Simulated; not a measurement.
# F6NiNb, r2SCAN +U: a self-consistent calculation at fixed positions

Program: an electronic-structure code (development build), plane waves with its own PAW datasets. The cell is a known structure type with other elements put in, at an estimated volume. It was generated, and needn't be a real material.

## Input

Lengths are in Å, energies in eV and positions fractional. Keys for the starting density, mixing and convergence are left out.

```yaml
crystal:
  lattice:
    - [5.41413413, 0.0, 0.0]
    - [-2.70706706, 4.68878407, 0.0]
    - [-2.70706706, 1.56292802, 4.68550723]
  atoms:
    - { symbol: F, position: [0.3454, 0.2543, 0.2598] }
    - { symbol: F, position: [0.7457, 0.8313, 0.2598] }
    - { symbol: F, position: [0.1687, 0.6546, 0.2598] }
    - { symbol: F, position: [0.6546, 0.7457, 0.7402] }
    - { symbol: F, position: [0.2543, 0.1687, 0.7402] }
    - { symbol: F, position: [0.8313, 0.3454, 0.7402] }
    - { symbol: Ni, position: [0.0, 0.0, 0.0] }
    - { symbol: Nb, position: [0.5, 0.5, 0.5] }
kpoints:
  mp_grid: { grid: [4, 4, 4], shift: [0.0, 0.0, 0.5] }
magnetization:
  spin_polarized: true
scf:
  occupations: { method: fermi_dirac }
hamiltonian:
  pseudopotentials: { kind: paw }
  xc: r2scan
  hubbard:
    projectors: all-electron-ortho-atomic
    sites:
      - { species: Nb, l: d, u: 4.79, j: 0.62 }
      - { species: Ni, l: d, u: 6.27, j: 0.73 }
basis:
  ecutwfc: 500
```

## Result

- Free energy: -15269.5108 eV per cell, -1908.6888 eV per atom (its zero depends on the PAW datasets)
- Energy extrapolated to zero smearing: -15269.5108 eV per cell
- Valence electrons: 73
- k-points at the start of the run: 32 (the crystal's symmetry wasn't imposed)
- Spin: collinear
- Total spin moment of the cell: about -1.0 μB

Electrons near each atom are the smooth valence density's integral over a sphere (radii in Å: F 0.96, Ni 1.38, Nb 1.40). The spheres may overlap, only waves up to 11 Å⁻¹ are summed, and the values aren't ionic charges. The spin moments are the program's own, from other spheres that don't overlap.

| Atom | Electrons | Spin moment, μB |
|---|---|---|
| F 1 | 6.79 | -0.01 |
| F 2 | 6.79 | -0.01 |
| F 3 | 6.80 | 0.01 |
| F 4 | 6.79 | -0.01 |
| F 5 | 6.79 | -0.01 |
| F 6 | 6.80 | 0.01 |
| Ni 7 | 17.12 | -1.82 |
| Nb 8 | 11.85 | 0.48 |

Long-wave Fourier components of the smooth valence density, as the integral over the cell of the density times exp(-iG·r), in electrons:

| h k l | d, Å | Re | Im |
|---|---|---|---|
| 0 0 1 | 4.686 | 3.84 | 0.00 |
| 0 1 0 | 4.448 | 5.03 | 0.00 |
| 1 0 0 | 4.448 | 5.05 | 0.00 |
| 1 -1 -1 | 4.448 | 4.99 | 0.00 |
| 0 1 1 | 3.901 | 31.4 | 0.00 |
| 1 0 -1 | 3.901 | 31.5 | 0.00 |
| 1 -1 0 | 3.901 | 31.4 | 0.00 |
| 0 1 -1 | 2.812 | 11.7 | 0.00 |
| 1 0 1 | 2.812 | 11.7 | 0.00 |
| 1 -1 -2 | 2.812 | 11.9 | 0.00 |
| 1 1 0 | 2.707 | 5.52 | 0.00 |
| 1 -2 -1 | 2.707 | 5.59 | 0.00 |
| 2 -1 -1 | 2.707 | 5.60 | 0.00 |
| 0 1 2 | 2.411 | 6.93 | 0.00 |

This state isn't known to be the ground state.
